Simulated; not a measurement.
# Li2K2Se2, r2SCANh: a self-consistent calculation at fixed positions

Program: an electronic-structure code (development build), plane waves with its own PAW datasets. The cell is strained, with displaced atoms. It was generated, and needn't be a real material.

## Input

Lengths are in Å, energies in eV and positions fractional. Keys for the starting density, mixing and convergence are left out.

```yaml
crystal:
  lattice:
    - [4.533074, 0.029632, -0.024035]
    - [0.029632, 4.546421, -0.062689]
    - [-0.038529, -0.100494, 7.283981]
  atoms:
    - { symbol: Li, position: [0.793626, 0.238856, 0.97245] }
    - { symbol: Li, position: [0.219344, 0.729924, 0.91752] }
    - { symbol: K, position: [0.248984, 0.248717, 0.635656] }
    - { symbol: K, position: [0.757546, 0.696836, 0.326422] }
    - { symbol: Se, position: [0.226365, 0.269391, 0.208373] }
    - { symbol: Se, position: [0.770115, 0.778207, 0.820261] }
kpoints:
  mp_grid: { grid: [2, 2, 2], shift: [0, 0, 0] }
magnetization:
  spin_polarized: false
scf:
  occupations: { method: fermi_dirac, width: 0.0764 }
hamiltonian:
  pseudopotentials: { kind: paw }
  xc: r2scanh
basis:
  ecutwfc: 500
```

## Result

The hybrid ran on the mesh above. Its free energy and density were then corrected to a 4×4×3 mesh, by adding the change that an r2SCAN run showed between the two meshes.

- Free energy: -14458.3141 eV per cell, -2409.7190 eV per atom (its zero depends on the PAW datasets)
- Valence electrons: 56
- k-points at the start of the run: 8
- Spin: not polarised

Electrons near each atom are the smooth valence density's integral over a sphere (radii in Å: Li 1.40, K 1.40, Se 1.40). The spheres may overlap, only waves up to 11 Å⁻¹ are summed, and the values aren't ionic charges.

| Atom | Electrons |
|---|---|
| Li 1 | 2.78 |
| Li 2 | 2.92 |
| K 3 | 7.85 |
| K 4 | 7.87 |
| Se 5 | 15.06 |
| Se 6 | 15.18 |

Long-wave Fourier components of the smooth valence density, as the integral over the cell of the density times exp(-iG·r), in electrons:

| h k l | d, Å | Re | Im |
|---|---|---|---|
| 0 0 1 | 7.282 | 6.43 | -0.40 |
| 0 1 0 | 4.545 | -1.50 | -0.47 |
| 1 0 0 | 4.533 | 5.15 | 0.00 |
| 0 1 -1 | 3.904 | 15.9 | -2.09 |
| 1 0 -1 | 3.866 | 14.8 | 3.80 |
| 1 0 1 | 3.830 | -10.9 | 3.22 |
| 0 1 1 | 3.809 | -13.0 | 8.32 |
| 0 0 2 | 3.641 | -19.8 | 4.80 |
| 1 1 0 | 3.230 | -29.4 | 1.78 |
| 1 -1 0 | 3.189 | 29.0 | 2.17 |
| 1 1 -1 | 2.982 | 6.27 | -0.57 |
| 1 -1 1 | 2.934 | -0.74 | 0.54 |
| 1 1 1 | 2.924 | -3.05 | 4.84 |
| 1 -1 -1 | 2.908 | -2.05 | 4.09 |

This state isn't known to be the ground state.
